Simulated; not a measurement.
# Gd4Pd8, r2SCAN: a self-consistent calculation at fixed positions

Program: an electronic-structure code (development build), plane waves with its own PAW datasets. The cell is a known structure type with other elements put in, then strained and with its atoms displaced. It was generated, and needn't be a real material.

## Input

Lengths are in Å, energies in eV and positions fractional. Keys for the starting density, mixing and convergence are left out.

```yaml
crystal:
  lattice:
    - [5.63583, 0.009273, -0.029394]
    - [-2.809884, 4.868214, 0.01242]
    - [-0.04865, -0.004352, 9.255681]
  atoms:
    - { symbol: Gd, position: [0.393999, 0.697027, 0.067041] }
    - { symbol: Gd, position: [0.667276, 0.305626, 0.555632] }
    - { symbol: Gd, position: [0.375776, 0.668278, 0.461933] }
    - { symbol: Gd, position: [0.648656, 0.312475, 0.926733] }
    - { symbol: Pd, position: [0.83694, 0.64282, 0.240865] }
    - { symbol: Pd, position: [0.138289, 0.823165, 0.716812] }
    - { symbol: Pd, position: [0.339997, 0.178783, 0.264349] }
    - { symbol: Pd, position: [0.204542, 0.327643, 0.756584] }
    - { symbol: Pd, position: [0.837696, 0.153761, 0.230168] }
    - { symbol: Pd, position: [0.712771, 0.851453, 0.742615] }
    - { symbol: Pd, position: [0.970983, 0.982444, 0.008524] }
    - { symbol: Pd, position: [0.992236, 0.017106, 0.505201] }
kpoints:
  mp_grid: { grid: [4, 4, 2], shift: [0.0, 0.0, 0.0] }
magnetization:
  spin_polarized: false
scf:
  occupations: { method: fermi_dirac }
  lower_state_search: standard
hamiltonian:
  pseudopotentials: { kind: paw }
  xc: r2scan
basis:
  ecutwfc: 500
```

## Result

- Free energy: -93246.6601 eV per cell, -7770.5550 eV per atom (its zero depends on the PAW datasets)
- Energy extrapolated to zero smearing: -93246.3393 eV per cell
- Valence electrons: 216
- k-points at the start of the run: 20
- Spin: not polarised

Electrons near each atom are the smooth valence density's integral over a sphere (radii in Å: Gd 1.40, Pd 1.40). The spheres may overlap, only waves up to 11 Å⁻¹ are summed, and the values aren't ionic charges.

| Atom | Electrons |
|---|---|
| Gd 1 | 15.82 |
| Gd 2 | 15.83 |
| Gd 3 | 15.82 |
| Gd 4 | 15.80 |
| Pd 5 | 17.26 |
| Pd 6 | 17.37 |
| Pd 7 | 17.25 |
| Pd 8 | 17.29 |
| Pd 9 | 17.32 |
| Pd 10 | 17.39 |
| Pd 11 | 17.33 |
| Pd 12 | 17.38 |

Long-wave Fourier components of the smooth valence density, as its integral over the cell times exp(-iG·r), in electrons:

| h k l | d, Å | Re | Im |
|---|---|---|---|
| 0 0 1 | 9.255 | -3.81 | 1.82 |
| 1 0 0 | 4.886 | 11.6 | 10.2 |
| 0 1 0 | 4.873 | 22.7 | -2.55 |
| 1 -1 0 | 4.872 | 27.0 | 2.64 |
| 0 0 2 | 4.628 | -17.1 | -13.4 |
| 1 0 -1 | 4.338 | -9.97 | 3.70 |
| 1 -1 -1 | 4.326 | 5.75 | -1.74 |
| 0 1 -1 | 4.313 | 7.32 | -1.19 |
| 0 1 1 | 4.310 | -7.29 | 2.60 |
| 1 0 1 | 4.304 | 7.96 | 9.68 |
| 1 -1 1 | 4.296 | -2.59 | 5.24 |
| 1 0 -2 | 3.376 | -12.9 | 9.63 |
| 1 -1 -2 | 3.370 | -12.2 | 7.29 |
| 0 1 -2 | 3.357 | -11.4 | 9.89 |

This state isn't known to be the ground state.
